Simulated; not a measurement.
# Ge4Co4Se8Ga2Cd, PBE: a self-consistent calculation at fixed positions

Program: an electronic-structure code (development build), plane waves with its own PAW datasets. The cell is a stack of two films. It was generated, and needn't be a real material.

## Input

Lengths are in Å, energies in eV and positions fractional. Keys for the starting density, mixing and convergence are left out.

```yaml
crystal:
  lattice:
    - [5.78094, -0.009707, -0.00404]
    - [0.009661, -5.824451, 0.012987]
    - [-0.008244, -0.026629, 11.868531]
  atoms:
    - { symbol: Ge, position: [0.766014, 0.850815, 0.427336] }
    - { symbol: Ge, position: [0.542749, 0.072658, 0.187267] }
    - { symbol: Ge, position: [0.748239, 0.593017, 0.182155] }
    - { symbol: Ge, position: [0.504827, 0.351237, 0.439224] }
    - { symbol: Co, position: [0.386083, 0.489551, 0.121198] }
    - { symbol: Co, position: [0.891992, 0.446902, 0.366061] }
    - { symbol: Co, position: [0.399832, 0.984897, 0.374989] }
    - { symbol: Co, position: [0.899776, 0.982565, 0.122317] }
    - { symbol: Se, position: [0.997737, 0.068959, 0.320029] }
    - { symbol: Se, position: [0.244778, 0.85183, 0.074475] }
    - { symbol: Se, position: [0.02036, 0.358588, 0.068424] }
    - { symbol: Se, position: [0.26255, 0.588931, 0.319061] }
    - { symbol: Se, position: [0.02761, 0.452556, 0.689067] }
    - { symbol: Se, position: [0.04063, 0.953425, 0.932324] }
    - { symbol: Se, position: [0.539999, 0.933907, 0.70767] }
    - { symbol: Se, position: [0.510997, 0.405059, 0.926644] }
    - { symbol: Ga, position: [0.783382, 0.690012, 0.593401] }
    - { symbol: Ga, position: [0.255619, 0.672009, 0.8144] }
    - { symbol: Cd, position: [0.771049, 0.16673, 0.807089] }
kpoints:
  mp_grid: { grid: [3, 3, 2], shift: [0.0, 0.5, 0.5] }
magnetization:
  spin_polarized: false
scf:
  occupations: { method: fermi_dirac }
  lower_state_search: "off"
hamiltonian:
  pseudopotentials: { kind: paw }
  xc: pbe
basis:
  ecutwfc: 420
```

## Result

- Free energy: -97255.2357 eV per cell, -5118.6966 eV per atom (its zero depends on the PAW datasets)
- Energy extrapolated to zero smearing: -97255.0434 eV per cell
- Valence electrons: 298
- k-points at the start of the run: 9
- Spin: not polarised

Electrons near each atom are the smooth valence density's integral over a sphere (radii in Å: Ge 1.40, Co 1.39, Se 1.40, Ga 1.40, Cd 1.40). The spheres may overlap, only waves up to 11 Å⁻¹ are summed, and the values aren't ionic charges.

| Atom | Electrons |
|---|---|
| Ge 1 | 13.35 |
| Ge 2 | 12.94 |
| Ge 3 | 12.99 |
| Ge 4 | 12.88 |
| Co 5 | 16.90 |
| Co 6 | 16.76 |
| Co 7 | 16.75 |
| Co 8 | 17.15 |
| Se 9 | 15.24 |
| Se 10 | 15.55 |
| Se 11 | 15.13 |
| Se 12 | 15.12 |
| Se 13 | 15.15 |
| Se 14 | 15.43 |
| Se 15 | 15.24 |
| Se 16 | 15.05 |
| Ga 17 | 12.33 |
| Ga 18 | 12.04 |
| Cd 19 | 19.08 |

Long-wave Fourier components of the smooth valence density, as its integral over the cell times exp(-iG·r), in electrons:

| h k l | d, Å | Re | Im |
|---|---|---|---|
| 0 0 1 | 11.868 | 21.5 | -45.4 |
| 0 0 2 | 5.934 | -22.8 | 14.2 |
| 0 1 0 | 5.824 | 2.15 | 3.51 |
| 1 0 0 | 5.781 | 8.69 | 13.9 |
| 0 1 1 | 5.238 | 6.44 | -11.0 |
| 0 1 -1 | 5.220 | 4.84 | -9.14 |
| 1 0 -1 | 5.200 | 22.8 | -22.5 |
| 1 0 1 | 5.194 | -0.17 | -25.0 |
| 0 1 2 | 4.166 | 12.9 | 12.2 |
| 0 1 -2 | 4.147 | -23.4 | -8.79 |
| 1 0 -2 | 4.144 | -4.92 | -1.89 |
| 1 0 2 | 4.138 | 7.86 | -13.1 |
| 1 1 0 | 4.110 | 18.8 | 13.5 |
| 1 -1 0 | 4.096 | -15.0 | 16.7 |

This state isn't known to be the ground state.
